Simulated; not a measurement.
# Zr2Ti4O6, r2SCAN +U: a self-consistent calculation at fixed positions

Program: an electronic-structure code (development build), plane waves with its own PAW datasets. The cell is a known structure type with other elements put in, at an estimated volume. It was generated, and needn't be a real material.

## Input

Lengths are in Å, energies in eV and positions fractional. Keys for the starting density, mixing and convergence are left out.

```yaml
crystal:
  lattice:
    - [0.0, 0.0, 6.57362946]
    - [0.0, -4.05762444, 0.0]
    - [5.07411156, 2.02881222, -1.64340737]
  atoms:
    - { symbol: Zr, position: [0.25, 0.0, 0.0] }
    - { symbol: Zr, position: [0.75, 0.0, 0.0] }
    - { symbol: Ti, position: [0.09415, 0.6883, 0.3766] }
    - { symbol: Ti, position: [0.59415, 0.6883, 0.3766] }
    - { symbol: Ti, position: [0.40585, 0.3117, 0.6234] }
    - { symbol: Ti, position: [0.90585, 0.3117, 0.6234] }
    - { symbol: O, position: [0.1015, 0.203, 0.406] }
    - { symbol: O, position: [0.6015, 0.203, 0.406] }
    - { symbol: O, position: [0.3985, 0.797, 0.594] }
    - { symbol: O, position: [0.8985, 0.797, 0.594] }
    - { symbol: O, position: [0.0, 0.5, 0.0] }
    - { symbol: O, position: [0.5, 0.5, 0.0] }
kpoints:
  mp_grid: { grid: [3, 5, 4], shift: [0.5, 0.0, 0.0] }
magnetization:
  spin_polarized: true
scf:
  occupations: { method: fermi_dirac }
hamiltonian:
  pseudopotentials: { kind: paw }
  xc: r2scan
  hubbard:
    projectors: all-electron-ortho-atomic
    sites: [{ species: Ti, l: d, u_eff: 5.43 }]
basis:
  ecutwfc: 500
```

## Result

- Free energy: -21813.7805 eV per cell, -1817.8150 eV per atom (its zero depends on the PAW datasets)
- Energy extrapolated to zero smearing: -21813.7264 eV per cell
- Valence electrons: 108
- k-points at the start of the run: 31 (the crystal's symmetry wasn't imposed)
- Spin: collinear
- Total spin moment of the cell: about 0.8 μB

Electrons near each atom are the smooth valence density's integral over a sphere (radii in Å: Zr 1.40, Ti 1.40, O 0.95). The spheres may overlap, only waves up to 11 Å⁻¹ are summed, and the values aren't ionic charges. The spin moments are the program's own, from other spheres that don't overlap.

| Atom | Electrons | Spin moment, μB |
|---|---|---|
| Zr 1 | 10.02 | -0.23 |
| Zr 2 | 10.02 | -0.23 |
| Ti 3 | 12.02 | 1.13 |
| Ti 4 | 12.02 | 1.13 |
| Ti 5 | 11.82 | -0.69 |
| Ti 6 | 11.82 | -0.69 |
| O 7 | 5.91 | 0.03 |
| O 8 | 5.91 | 0.03 |
| O 9 | 5.92 | -0.02 |
| O 10 | 5.92 | -0.02 |
| O 11 | 5.81 | 0.00 |
| O 12 | 5.81 | 0.00 |

Long-wave Fourier components of the smooth valence density, as its integral over the cell times exp(-iG·r), in electrons:

| h k l | d, Å | Re | Im |
|---|---|---|---|
| 0 0 1 | 5.074 | -17.1 | -0.15 |
| 0 1 0 | 3.768 | -2.23 | 0.19 |
| 0 1 -1 | 3.768 | -2.23 | -0.19 |
| 2 0 -1 | 3.127 | 13.6 | 0.46 |
| 2 0 0 | 3.127 | 13.6 | -0.46 |
| 0 1 1 | 2.598 | 13.2 | -0.13 |
| 0 1 -2 | 2.598 | 13.2 | 0.13 |
| 2 1 -1 | 2.554 | -27.1 | 0.00 |
| 2 -1 0 | 2.554 | -27.1 | 0.00 |
| 0 0 2 | 2.537 | 24.1 | 0.15 |
| 2 0 -2 | 2.357 | -34.6 | -0.14 |
| 2 0 1 | 2.357 | -34.6 | 0.13 |
| 2 1 -2 | 2.281 | -11.0 | -0.24 |
| 2 -1 -1 | 2.281 | -11.0 | -0.24 |

This state isn't known to be the ground state.
